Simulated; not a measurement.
# Cu3O7PrBa2, r2SCAN: a self-consistent calculation at fixed positions

Program: an electronic-structure code (development build), plane waves with its own PAW datasets. The cell matches entry 1520852 of the Crystallography Open Database, at 0.982 times its volume per atom.

## Input

Lengths are in Å, energies in eV and positions fractional. Keys for the starting density, mixing and convergence are left out.

```yaml
crystal:
  lattice:
    - [3.836578, 0.0, 0.0]
    - [0.0, 3.899983, 0.0]
    - [0.0, 0.0, 11.626804]
  atoms:
    - { symbol: Cu, position: [0.0, 0.0, 0.0] }
    - { symbol: O, position: [0.0, 0.5, 0.0] }
    - { symbol: O, position: [0.5, 0.0, 0.383] }
    - { symbol: O, position: [0.5, 0.0, 0.617] }
    - { symbol: O, position: [0.0, 0.5, 0.365] }
    - { symbol: O, position: [0.0, 0.5, 0.635] }
    - { symbol: Pr, position: [0.5, 0.5, 0.5] }
    - { symbol: Ba, position: [0.5, 0.5, 0.1804] }
    - { symbol: Ba, position: [0.5, 0.5, 0.8196] }
    - { symbol: Cu, position: [0.0, 0.0, 0.3515] }
    - { symbol: Cu, position: [0.0, 0.0, 0.6485] }
    - { symbol: O, position: [0.0, 0.0, 0.168] }
    - { symbol: O, position: [0.0, 0.0, 0.832] }
kpoints:
  mp_grid: { grid: [5, 5, 2], shift: [0.0, 0.0, 0.5] }
magnetization:
  spin_polarized: false
scf:
  occupations: { method: fermi_dirac, width: 0.0443 }
  lower_state_search: standard
hamiltonian:
  pseudopotentials: { kind: paw }
  xc: r2scan
total_charge: 1
basis:
  ecutwfc: 500
```

## Result

- Free energy: -42769.9003 eV per cell, -3289.9923 eV per atom (its zero depends on the PAW datasets)
- Energy extrapolated to zero smearing: -42769.8611 eV per cell
- Valence electrons: 131
- k-points at the start of the run: 9
- Spin: not polarised

Electrons near each atom are the smooth valence density's integral over a sphere (radii in Å: Cu 1.40, O 0.95, Pr 1.40, Ba 1.40). The spheres may overlap, only waves up to 11 Å⁻¹ are summed, and the values aren't ionic charges.

| Atom | Electrons |
|---|---|
| Cu 1 | 18.93 |
| O 2 | 5.62 |
| O 3 | 5.68 |
| O 4 | 5.68 |
| O 5 | 5.67 |
| O 6 | 5.67 |
| Pr 7 | 10.35 |
| Ba 8 | 7.34 |
| Ba 9 | 7.34 |
| Cu 10 | 19.09 |
| Cu 11 | 19.09 |
| O 12 | 5.63 |
| O 13 | 5.63 |

Long-wave Fourier components of the smooth valence density, as its integral over the cell times exp(-iG·r), in electrons:

| h k l | d, Å | Re | Im |
|---|---|---|---|
| 0 0 1 | 11.627 | -12.6 | 0.00 |
| 0 0 2 | 5.813 | 7.37 | 0.00 |
| 0 1 0 | 3.900 | 35.0 | 0.00 |
| 0 0 3 | 3.876 | 37.6 | 0.00 |
| 1 0 0 | 3.837 | 45.5 | 0.00 |
| 0 1 1 | 3.697 | -0.87 | 0.00 |
| 0 1 -1 | 3.697 | -0.87 | 0.00 |
| 1 0 1 | 3.643 | 10.9 | 0.00 |
| 1 0 -1 | 3.643 | 10.9 | 0.00 |
| 0 1 2 | 3.239 | -2.35 | 0.00 |
| 0 1 -2 | 3.239 | -2.35 | 0.00 |
| 1 0 2 | 3.202 | 2.86 | 0.00 |
| 1 0 -2 | 3.202 | 2.86 | 0.00 |
| 0 0 4 | 2.907 | -22.3 | 0.00 |

This state isn't known to be the ground state.
